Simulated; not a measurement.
# BSmRh3, PBE: a self-consistent calculation at fixed positions

Program: an electronic-structure code (development build), plane waves with its own PAW datasets. The cell is a known structure type with other elements put in, then strained and with its atoms displaced. It was generated, and needn't be a real material.

## Input

Lengths are in Å, energies in eV and positions fractional. Keys for the starting density, mixing and convergence are left out.

```yaml
crystal:
  lattice:
    - [4.2098, 0.007369, 0.05861]
    - [0.007369, 4.12521, 0.080143]
    - [0.05861, 0.080143, 4.273886]
  atoms:
    - { symbol: B, position: [0.49445, 0.51737, 0.509035] }
    - { symbol: Sm, position: [0.002547, 0.010123, 0.992601] }
    - { symbol: Rh, position: [0.002274, 0.499071, 0.493569] }
    - { symbol: Rh, position: [0.503797, 0.998899, 0.509298] }
    - { symbol: Rh, position: [0.490572, 0.505413, 0.001975] }
kpoints:
  mp_grid: { grid: [4, 5, 4], shift: [0.0, 0.0, 0.0] }
magnetization:
  spin_polarized: false
scf:
  occupations: { method: fermi_dirac }
  lower_state_search: "off"
hamiltonian:
  pseudopotentials: { kind: paw }
  xc: pbe
basis:
  ecutwfc: 420
```

## Result

- Free energy: -27607.8828 eV per cell, -5521.5766 eV per atom (its zero depends on the PAW datasets)
- Energy extrapolated to zero smearing: -27607.4423 eV per cell
- Valence electrons: 70
- k-points at the start of the run: 42
- Spin: not polarised

Electrons near each atom are the smooth valence density's integral over a sphere (radii in Å: B 1.15, Sm 1.40, Rh 1.40). The spheres may overlap, only waves up to 11 Å⁻¹ are summed, and the values aren't ionic charges.

| Atom | Electrons |
|---|---|
| B 1 | 3.42 |
| Sm 2 | 13.83 |
| Rh 3 | 16.46 |
| Rh 4 | 16.52 |
| Rh 5 | 16.43 |

Long-wave Fourier components of the smooth valence density, as its integral over the cell times exp(-iG·r), in electrons:

| h k l | d, Å | Re | Im |
|---|---|---|---|
| 0 0 1 | 4.270 | -3.97 | 0.73 |
| 1 0 0 | 4.209 | -3.96 | -0.92 |
| 0 1 0 | 4.123 | -3.96 | -0.02 |
| 1 0 1 | 3.040 | -0.75 | -1.45 |
| 0 1 1 | 3.024 | -0.74 | 1.16 |
| 1 0 -1 | 2.957 | -0.78 | -0.21 |
| 1 1 0 | 2.949 | -0.81 | -0.26 |
| 1 -1 0 | 2.941 | -0.85 | 2.14 |
| 0 1 -1 | 2.911 | -0.85 | -1.82 |
| 1 1 1 | 2.481 | 32.6 | -0.36 |
| 1 -1 -1 | 2.431 | 31.8 | 0.43 |
| 1 -1 1 | 2.413 | 31.5 | 0.63 |
| 1 1 -1 | 2.376 | 30.9 | -0.54 |
| 0 0 2 | 2.135 | 28.1 | 0.00 |

This state isn't known to be the ground state.
